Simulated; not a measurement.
# Cu4S4, r2SCAN +U: a self-consistent calculation at fixed positions

Program: an electronic-structure code (development build), plane waves with its own PAW datasets. The cell is a known structure type with other elements put in, at an estimated volume. It was generated, and needn't be a real material.

## Input

Lengths are in Å, energies in eV and positions fractional. Keys for the starting density, mixing and convergence are left out.

```yaml
crystal:
  lattice:
    - [1.85641225, 3.21539959, 0.0]
    - [-1.85641225, 3.21539959, 0.0]
    - [0.0, 0.0, 12.12946835]
  atoms:
    - { symbol: Cu, position: [0.0, 0.0, 0.0] }
    - { symbol: Cu, position: [0.0, 0.0, 0.5] }
    - { symbol: Cu, position: [0.33333, 0.33334, 0.25] }
    - { symbol: Cu, position: [0.66666, 0.66667, 0.75] }
    - { symbol: S, position: [0.0, 0.0, 0.1875] }
    - { symbol: S, position: [0.0, 0.0, 0.6875] }
    - { symbol: S, position: [0.33333, 0.33334, 0.4375] }
    - { symbol: S, position: [0.66666, 0.66667, 0.9375] }
kpoints:
  mp_grid: { grid: [6, 6, 2], shift: [0.0, 0.0, 0.5] }
magnetization:
  spin_polarized: true
scf:
  occupations: { method: fermi_dirac }
hamiltonian:
  pseudopotentials: { kind: paw }
  xc: r2scan
  hubbard:
    projectors: all-electron-ortho-atomic
    sites: [{ species: Cu, l: d, u_eff: 5.92 }]
basis:
  ecutwfc: 500
```

## Result

- Free energy: -30146.3964 eV per cell, -3768.2996 eV per atom (its zero depends on the PAW datasets)
- Energy extrapolated to zero smearing: -30146.2887 eV per cell
- Valence electrons: 100
- k-points at the start of the run: 7
- Spin: collinear, with every site's spin moment under 0.01 μB

Electrons near each atom are the smooth valence density's integral over a sphere (radii in Å: Cu 1.40, S 1.32). The spheres may overlap, only waves up to 11 Å⁻¹ are summed, and the values aren't ionic charges.

| Atom | Electrons |
|---|---|
| Cu 1 | 18.90 |
| Cu 2 | 18.90 |
| Cu 3 | 18.91 |
| Cu 4 | 18.91 |
| S 5 | 5.36 |
| S 6 | 5.36 |
| S 7 | 5.34 |
| S 8 | 5.34 |

Long-wave Fourier components of the smooth valence density, as its integral over the cell times exp(-iG·r), in electrons:

| h k l | d, Å | Re | Im |
|---|---|---|---|
| 0 1 0 | 3.215 | 17.9 | 0.00 |
| 1 0 0 | 3.215 | 17.9 | 0.00 |
| 1 1 0 | 3.215 | 17.9 | 0.00 |
| 0 1 1 | 3.108 | -27.4 | 4.36 |
| 0 1 -1 | 3.108 | 27.4 | 4.36 |
| 1 0 1 | 3.108 | -27.4 | 4.36 |
| 1 0 -1 | 3.108 | 27.4 | 4.36 |
| 1 1 1 | 3.108 | 27.4 | -4.36 |
| 1 1 -1 | 3.108 | -27.4 | -4.36 |
| 0 0 4 | 3.032 | 58.6 | 10.4 |
| 0 1 2 | 2.841 | 37.7 | -4.92 |
| 0 1 -2 | 2.841 | 37.7 | 4.92 |
| 1 0 2 | 2.841 | 37.7 | -4.92 |
| 1 0 -2 | 2.841 | 37.7 | 4.92 |

This state isn't known to be the ground state.
